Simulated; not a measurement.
# Pd2Li3O4, PBE: a self-consistent calculation at fixed positions

Program: an electronic-structure code (development build), plane waves with its own PAW datasets. The cell is a crystal's, with a point defect. It was generated, and needn't be a real material.

## Input

Lengths are in Å, energies in eV and positions fractional. Keys for the starting density, mixing and convergence are left out.

```yaml
crystal:
  lattice:
    - [-1.82558, 1.560251, 4.467578]
    - [3.604104, 0.02255, -0.025987]
    - [0.035876, 5.935691, 0.111448]
  atoms:
    - { symbol: Pd, position: [0.991491, 0.979533, 0.005905] }
    - { symbol: Pd, position: [0.006623, 0.013139, 0.505936] }
    - { symbol: Li, position: [0.514471, 0.257401, 0.369763] }
    - { symbol: Li, position: [0.462578, 0.784075, 0.642186] }
    - { symbol: Li, position: [0.460528, 0.725312, 0.124191] }
    - { symbol: O, position: [0.285431, 0.172341, 0.188837] }
    - { symbol: O, position: [0.282773, 0.193765, 0.692066] }
    - { symbol: O, position: [0.703326, 0.831259, 0.338214] }
    - { symbol: O, position: [0.687616, 0.832372, 0.859655] }
kpoints:
  mp_grid: { grid: [4, 5, 3], shift: [0.0, 0.0, 0.0] }
magnetization:
  spin_polarized: false
scf:
  occupations: { method: fermi_dirac }
  lower_state_search: "off"
hamiltonian:
  pseudopotentials: { kind: paw }
  xc: pbe
basis:
  ecutwfc: 420
```

## Result

- Free energy: -16828.4782 eV per cell, -1869.8309 eV per atom (its zero depends on the PAW datasets)
- Energy extrapolated to zero smearing: -16828.3913 eV per cell
- Valence electrons: 69
- k-points at the start of the run: 31
- Spin: not polarised

Electrons near each atom are the smooth valence density's integral over a sphere (radii in Å: Pd 1.40, Li 1.40, O 0.95). The spheres may overlap, only waves up to 11 Å⁻¹ are summed, and the values aren't ionic charges.

| Atom | Electrons |
|---|---|
| Pd 1 | 17.89 |
| Pd 2 | 17.80 |
| Li 3 | 4.56 |
| Li 4 | 4.17 |
| Li 5 | 5.17 |
| O 6 | 5.74 |
| O 7 | 5.74 |
| O 8 | 5.76 |
| O 9 | 5.69 |

Long-wave Fourier components of the smooth valence density, as its integral over the cell times exp(-iG·r), in electrons:

| h k l | d, Å | Re | Im |
|---|---|---|---|
| 0 0 1 | 5.560 | -0.76 | -1.98 |
| 1 0 0 | 4.424 | 16.2 | -1.05 |
| 1 0 1 | 4.266 | 1.56 | 2.80 |
| 1 -1 0 | 3.355 | 37.5 | 2.91 |
| 0 1 0 | 3.320 | 33.0 | 2.09 |
| 0 1 1 | 3.055 | -0.81 | 4.27 |
| 1 -1 1 | 3.034 | -1.47 | -0.08 |
| 1 0 -1 | 2.989 | -0.02 | 0.20 |
| 1 0 2 | 2.846 | 10.5 | 2.33 |
| 0 0 2 | 2.780 | 12.4 | -1.20 |
| 1 -1 -1 | 2.734 | 2.13 | 1.14 |
| 0 1 -1 | 2.683 | 0.77 | 4.06 |
| 2 0 1 | 2.359 | -0.88 | 1.02 |
| 2 -1 1 | 2.354 | 1.12 | -1.04 |

This state isn't known to be the ground state.
